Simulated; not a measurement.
# Nb3Tl, PBE: a self-consistent calculation at fixed positions

Program: an electronic-structure code (development build), plane waves with its own PAW datasets. The cell is a known structure type with other elements put in, then strained and with its atoms displaced. It was generated, and needn't be a real material.

## Input

Lengths are in Å, energies in eV and positions fractional. Keys for the starting density, mixing and convergence are left out.

```yaml
crystal:
  lattice:
    - [4.422128, -0.071024, -0.037931]
    - [-0.071024, 4.402186, 0.04262]
    - [-0.037931, 0.04262, 4.489596]
  atoms:
    - { symbol: Nb, position: [0.029178, 0.455342, 0.435243] }
    - { symbol: Nb, position: [0.490852, 0.051173, 0.432741] }
    - { symbol: Nb, position: [0.508015, 0.483033, 0.997929] }
    - { symbol: Tl, position: [0.007412, 0.026632, 0.034745] }
kpoints:
  mp_grid: { grid: [4, 4, 4], shift: [0.5, 0.0, 0.0] }
magnetization:
  spin_polarized: false
scf:
  occupations: { method: fermi_dirac }
  lower_state_search: "off"
hamiltonian:
  pseudopotentials: { kind: paw }
  xc: pbe
basis:
  ecutwfc: 420
```

## Result

- Free energy: -25098.2840 eV per cell, -6274.5710 eV per atom (its zero depends on the PAW datasets)
- Energy extrapolated to zero smearing: -25098.1837 eV per cell
- Valence electrons: 52
- k-points at the start of the run: 32
- Spin: not polarised

Electrons near each atom are the smooth valence density's integral over a sphere (radii in Å: Nb 1.40, Tl 1.40). The spheres may overlap, only waves up to 11 Å⁻¹ are summed, and the values aren't ionic charges.

| Atom | Electrons |
|---|---|
| Nb 1 | 11.32 |
| Nb 2 | 11.34 |
| Nb 3 | 11.23 |
| Tl 4 | 11.59 |

Long-wave Fourier components of the smooth valence density, as its integral over the cell times exp(-iG·r), in electrons:

| h k l | d, Å | Re | Im |
|---|---|---|---|
| 0 0 1 | 4.489 | 1.44 | -9.73 |
| 1 0 0 | 4.420 | -0.10 | -2.27 |
| 0 1 0 | 4.400 | -0.12 | -8.27 |
| 1 0 -1 | 3.176 | 0.85 | 3.09 |
| 0 1 1 | 3.172 | -1.93 | 0.37 |
| 1 -1 0 | 3.169 | 1.35 | 0.26 |
| 1 0 1 | 3.124 | -0.69 | 0.18 |
| 0 1 -1 | 3.113 | 2.09 | 3.58 |
| 1 1 0 | 3.070 | 0.29 | 0.10 |
| 1 -1 -1 | 2.620 | 20.4 | -3.68 |
| 1 -1 1 | 2.558 | 20.3 | 2.30 |
| 1 1 1 | 2.536 | 20.6 | 1.62 |
| 1 1 -1 | 2.532 | 20.3 | -4.83 |
| 0 0 2 | 2.244 | 14.8 | 4.94 |

This state isn't known to be the ground state.
